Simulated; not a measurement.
# O6Ba2YRu, PBE: a self-consistent calculation at fixed positions

Program: an electronic-structure code (development build), plane waves with its own PAW datasets. The cell is strained, with displaced atoms. It was generated, and needn't be a real material.

## Input

Lengths are in Å, energies in eV and positions fractional. Keys for the starting density, mixing and convergence are left out.

```yaml
crystal:
  lattice:
    - [-0.036074, 4.224008, 4.206662]
    - [4.184757, 0.023225, 4.147362]
    - [4.212892, 4.192843, -0.00491]
  atoms:
    - { symbol: O, position: [0.716475, 0.263622, 0.28142] }
    - { symbol: O, position: [0.230136, 0.702553, 0.308209] }
    - { symbol: O, position: [0.255583, 0.728045, 0.762625] }
    - { symbol: O, position: [0.814037, 0.248969, 0.671142] }
    - { symbol: O, position: [0.304833, 0.281384, 0.727559] }
    - { symbol: O, position: [0.73243, 0.759029, 0.24448] }
    - { symbol: Ba, position: [0.26385, 0.290671, 0.19963] }
    - { symbol: Ba, position: [0.734744, 0.791876, 0.739414] }
    - { symbol: "Y", position: [0.999677, 0.009436, 0.029767] }
    - { symbol: Ru, position: [0.454418, 0.519264, 0.495714] }
kpoints:
  mp_grid: { grid: [4, 4, 4], shift: [0.5, 0.0, 0.0] }
magnetization:
  spin_polarized: false
scf:
  occupations: { method: fermi_dirac }
  lower_state_search: "off"
hamiltonian:
  pseudopotentials: { kind: paw }
  xc: pbe
basis:
  ecutwfc: 420
```

## Result

- Free energy: -25037.3498 eV per cell, -2503.7350 eV per atom (its zero depends on the PAW datasets)
- Energy extrapolated to zero smearing: -25037.2121 eV per cell
- Valence electrons: 83
- k-points at the start of the run: 32
- Spin: not polarised

Electrons near each atom are the smooth valence density's integral over a sphere (radii in Å: O 0.95, Ba 1.40, Y 1.40, Ru 1.40). The spheres may overlap, only waves up to 11 Å⁻¹ are summed, and the values aren't ionic charges.

| Atom | Electrons |
|---|---|
| O 1 | 5.69 |
| O 2 | 5.85 |
| O 3 | 5.65 |
| O 4 | 5.57 |
| O 5 | 5.91 |
| O 6 | 5.62 |
| Ba 7 | 7.42 |
| Ba 8 | 7.39 |
| Y 9 | 9.20 |
| Ru 10 | 16.58 |

Long-wave Fourier components of the smooth valence density, as its integral over the cell times exp(-iG·r), in electrons:

| h k l | d, Å | Re | Im |
|---|---|---|---|
| 1 0 0 | 4.896 | -6.37 | -3.53 |
| 0 0 1 | 4.847 | -9.22 | -1.75 |
| 1 1 1 | 4.840 | -8.61 | -3.52 |
| 0 1 0 | 4.804 | -8.22 | 0.85 |
| 0 1 1 | 4.216 | 17.8 | 0.86 |
| 1 0 1 | 4.197 | 18.0 | 0.14 |
| 1 1 0 | 4.179 | 18.7 | 8.04 |
| 1 0 -1 | 2.991 | 10.4 | 0.52 |
| 2 1 1 | 2.981 | 12.7 | 5.95 |
| 1 -1 0 | 2.977 | 11.9 | 7.95 |
| 1 1 2 | 2.972 | 12.4 | 0.38 |
| 1 2 1 | 2.946 | 12.1 | 1.38 |
| 0 1 -1 | 2.942 | 12.9 | -0.85 |
| 1 -1 -1 | 2.554 | 2.36 | -2.76 |

This state isn't known to be the ground state.
